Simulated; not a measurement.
# Pb8Lu4, r2SCAN: a self-consistent calculation at fixed positions

Program: an electronic-structure code (development build), plane waves with its own PAW datasets. The cell is a known structure type with other elements put in, then strained and with its atoms displaced. It was generated, and needn't be a real material.

## Input

Lengths are in Å, energies in eV and positions fractional. Keys for the starting density, mixing and convergence are left out.

```yaml
crystal:
  lattice:
    - [6.544075, 0.019652, 0.130875]
    - [-3.255019, 5.72295, -0.175488]
    - [0.213333, -0.207139, 10.815971]
  atoms:
    - { symbol: Pb, position: [0.969061, 0.989987, 0.976724] }
    - { symbol: Pb, position: [0.02149, 0.023462, 0.506383] }
    - { symbol: Lu, position: [0.391968, 0.768884, 0.068949] }
    - { symbol: Lu, position: [0.661161, 0.324376, 0.519808] }
    - { symbol: Lu, position: [0.377381, 0.682355, 0.447713] }
    - { symbol: Lu, position: [0.81097, 0.337019, 0.884106] }
    - { symbol: Pb, position: [0.786356, 0.630676, 0.208862] }
    - { symbol: Pb, position: [0.220642, 0.887401, 0.758344] }
    - { symbol: Pb, position: [0.32004, 0.149129, 0.263573] }
    - { symbol: Pb, position: [0.166466, 0.344486, 0.730665] }
    - { symbol: Pb, position: [0.84287, 0.180741, 0.260449] }
    - { symbol: Pb, position: [0.623708, 0.820431, 0.720986] }
kpoints:
  mp_grid: { grid: [3, 3, 2], shift: [0.5, 0.5, 0.0] }
magnetization:
  spin_polarized: false
scf:
  occupations: { method: fermi_dirac }
  lower_state_search: "off"
hamiltonian:
  pseudopotentials: { kind: paw }
  xc: r2scan
basis:
  ecutwfc: 500
```

## Result

- Free energy: -154339.5314 eV per cell, -12861.6276 eV per atom (its zero depends on the PAW datasets)
- Energy extrapolated to zero smearing: -154339.3714 eV per cell
- Valence electrons: 212
- k-points at the start of the run: 10
- Spin: not polarised

Electrons near each atom are the smooth valence density's integral over a sphere (radii in Å: Pb 1.40, Lu 1.40). The spheres may overlap, only waves up to 11 Å⁻¹ are summed, and the values aren't ionic charges.

| Atom | Electrons |
|---|---|
| Pb 1 | 12.03 |
| Pb 2 | 12.04 |
| Lu 3 | 22.57 |
| Lu 4 | 22.61 |
| Lu 5 | 22.59 |
| Lu 6 | 22.72 |
| Pb 7 | 11.99 |
| Pb 8 | 12.07 |
| Pb 9 | 12.04 |
| Pb 10 | 12.15 |
| Pb 11 | 12.03 |
| Pb 12 | 12.09 |

Long-wave Fourier components of the smooth valence density, as its integral over the cell times exp(-iG·r), in electrons:

| h k l | d, Å | Re | Im |
|---|---|---|---|
| 0 0 1 | 10.803 | -8.91 | 3.76 |
| 0 1 0 | 5.729 | 6.33 | -0.53 |
| 1 0 0 | 5.698 | -9.74 | 7.81 |
| 1 -1 0 | 5.663 | -24.3 | 16.6 |
| 0 0 2 | 5.402 | 11.8 | 7.54 |
| 0 1 -1 | 5.144 | -1.23 | 13.3 |
| 1 -1 1 | 5.130 | -14.7 | -1.60 |
| 1 0 1 | 5.072 | 14.2 | 18.3 |
| 1 0 -1 | 5.008 | 21.6 | -9.37 |
| 0 1 1 | 4.983 | 20.1 | 9.63 |
| 1 -1 -1 | 4.909 | -9.30 | 12.7 |
| 1 -1 2 | 4.018 | -13.7 | -6.58 |
| 0 1 -2 | 4.008 | -28.2 | 17.9 |
| 1 0 2 | 3.951 | -24.1 | 18.7 |

This state isn't known to be the ground state.
